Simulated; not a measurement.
# Si4Dy2, PBE: a self-consistent calculation at fixed positions

Program: an electronic-structure code (development build), plane waves with its own PAW datasets. The cell is a known structure type with other elements put in, then strained and with its atoms displaced. It was generated, and needn't be a real material.

## Input

Lengths are in Å, energies in eV and positions fractional. Keys for the starting density, mixing and convergence are left out.

```yaml
crystal:
  lattice:
    - [-0.059019, 3.990874, 0.086537]
    - [4.075185, -0.059019, 0.081639]
    - [1.873441, 1.823207, -6.882258]
  atoms:
    - { symbol: Si, position: [0.413429, 0.432917, 0.132406] }
    - { symbol: Si, position: [0.145969, 0.66545, 0.666589] }
    - { symbol: Si, position: [0.339445, 0.795731, 0.350242] }
    - { symbol: Si, position: [0.57417, 0.56477, 0.831545] }
    - { symbol: Dy, position: [0.00662, 0.019973, 0.005997] }
    - { symbol: Dy, position: [0.74932, 0.26695, 0.484708] }
kpoints:
  mp_grid: { grid: [5, 5, 3], shift: [0.0, 0.0, 0.0] }
magnetization:
  spin_polarized: false
scf:
  occupations: { method: fermi_dirac }
  lower_state_search: "off"
hamiltonian:
  pseudopotentials: { kind: paw }
  xc: pbe
basis:
  ecutwfc: 420
```

## Result

- Free energy: -23749.9407 eV per cell, -3958.3234 eV per atom (its zero depends on the PAW datasets)
- Energy extrapolated to zero smearing: -23749.2333 eV per cell
- Valence electrons: 56
- k-points at the start of the run: 38
- Spin: not polarised

Electrons near each atom are the smooth valence density's integral over a sphere (radii in Å: Si 1.40, Dy 1.40). The spheres may overlap, only waves up to 11 Å⁻¹ are summed, and the values aren't ionic charges.

| Atom | Electrons |
|---|---|
| Si 1 | 3.70 |
| Si 2 | 3.73 |
| Si 3 | 3.59 |
| Si 4 | 3.83 |
| Dy 5 | 17.99 |
| Dy 6 | 17.97 |

Long-wave Fourier components of the smooth valence density, as the integral over the cell of the density times exp(-iG·r), in electrons:

| h k l | d, Å | Re | Im |
|---|---|---|---|
| 0 0 1 | 6.957 | 0.32 | -1.82 |
| 0 1 0 | 3.951 | 9.22 | -13.2 |
| 1 0 0 | 3.877 | 11.6 | 11.0 |
| 0 1 1 | 3.866 | 11.8 | 8.85 |
| 1 0 1 | 3.790 | 12.9 | -12.9 |
| 0 0 2 | 3.479 | 25.5 | 1.53 |
| 0 1 -1 | 3.123 | 15.1 | 11.2 |
| 1 0 -1 | 3.090 | 11.4 | -12.9 |
| 0 1 2 | 3.001 | 13.2 | -15.2 |
| 1 0 2 | 2.961 | 9.49 | 10.2 |
| 1 -1 0 | 2.893 | 0.10 | -0.12 |
| 1 1 1 | 2.806 | -0.25 | -2.29 |
| 1 -1 -1 | 2.674 | 24.4 | 1.51 |
| 1 -1 1 | 2.669 | 24.9 | 2.91 |

This state isn't known to be the ground state. Spin polarisation was switched off, and a magnetic state may lie much lower.
